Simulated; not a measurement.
# Pb2Re6Fe, PBE: a self-consistent calculation at fixed positions

Program: an electronic-structure code (development build), plane waves with its own PAW datasets. The cell is a known structure type with other elements put in, at an estimated volume. It was generated, and needn't be a real material.

## Input

Lengths are in Å, energies in eV and positions fractional. Keys for the starting density, mixing and convergence are left out.

```yaml
crystal:
  lattice:
    - [7.112246, 0.0, 0.0]
    - [-3.556123, 6.15939, 0.0]
    - [0.0, 0.0, 3.658845]
  atoms:
    - { symbol: Pb, position: [0.3333, 0.6667, 0.0] }
    - { symbol: Pb, position: [0.6667, 0.3333, 0.0] }
    - { symbol: Re, position: [0.242, 0.0, 0.0] }
    - { symbol: Re, position: [0.758, 0.758, 0.0] }
    - { symbol: Re, position: [0.0, 0.242, 0.0] }
    - { symbol: Re, position: [0.597, 0.0, 0.5] }
    - { symbol: Re, position: [0.403, 0.403, 0.5] }
    - { symbol: Re, position: [0.0, 0.597, 0.5] }
    - { symbol: Fe, position: [0.0, 0.0, 0.5] }
kpoints:
  mp_grid: { grid: [3, 3, 5], shift: [0.0, 0.0, 0.0] }
magnetization:
  spin_polarized: false
scf:
  occupations: { method: fermi_dirac }
  lower_state_search: "off"
hamiltonian:
  pseudopotentials: { kind: paw }
  xc: pbe
basis:
  ecutwfc: 420
```

## Result

- Free energy: -93490.4589 eV per cell, -10387.8288 eV per atom (its zero depends on the PAW datasets)
- Energy extrapolated to zero smearing: -93490.2574 eV per cell
- Valence electrons: 134
- k-points at the start of the run: 12
- Spin: not polarised

Electrons near each atom are the smooth valence density's integral over a sphere (radii in Å: Pb 1.40, Re 1.40, Fe 1.40). The spheres may overlap, only waves up to 11 Å⁻¹ are summed, and the values aren't ionic charges.

| Atom | Electrons |
|---|---|
| Pb 1 | 12.50 |
| Pb 2 | 12.50 |
| Re 3 | 13.49 |
| Re 4 | 13.49 |
| Re 5 | 13.49 |
| Re 6 | 13.38 |
| Re 7 | 13.38 |
| Re 8 | 13.38 |
| Fe 9 | 16.26 |

Long-wave Fourier components of the smooth valence density, as its integral over the cell times exp(-iG·r), in electrons:

| h k l | d, Å | Re | Im |
|---|---|---|---|
| 0 1 0 | 6.159 | 8.82 | 0.00 |
| 1 0 0 | 6.159 | 8.82 | 0.00 |
| 1 -1 0 | 6.159 | 8.81 | 0.00 |
| 0 0 1 | 3.659 | 5.19 | 0.00 |
| 1 1 0 | 3.556 | 8.92 | 1.83 |
| 1 -2 0 | 3.556 | 8.92 | 1.83 |
| 2 -1 0 | 3.556 | 8.92 | -1.83 |
| 0 1 1 | 3.146 | -4.62 | 0.00 |
| 0 1 -1 | 3.146 | -4.62 | 0.00 |
| 1 0 1 | 3.146 | -4.62 | 0.00 |
| 1 0 -1 | 3.146 | -4.62 | 0.00 |
| 1 -1 1 | 3.146 | -4.63 | 0.00 |
| 1 -1 -1 | 3.146 | -4.63 | 0.00 |
| 0 2 0 | 3.080 | 9.77 | 0.00 |

This state isn't known to be the ground state.
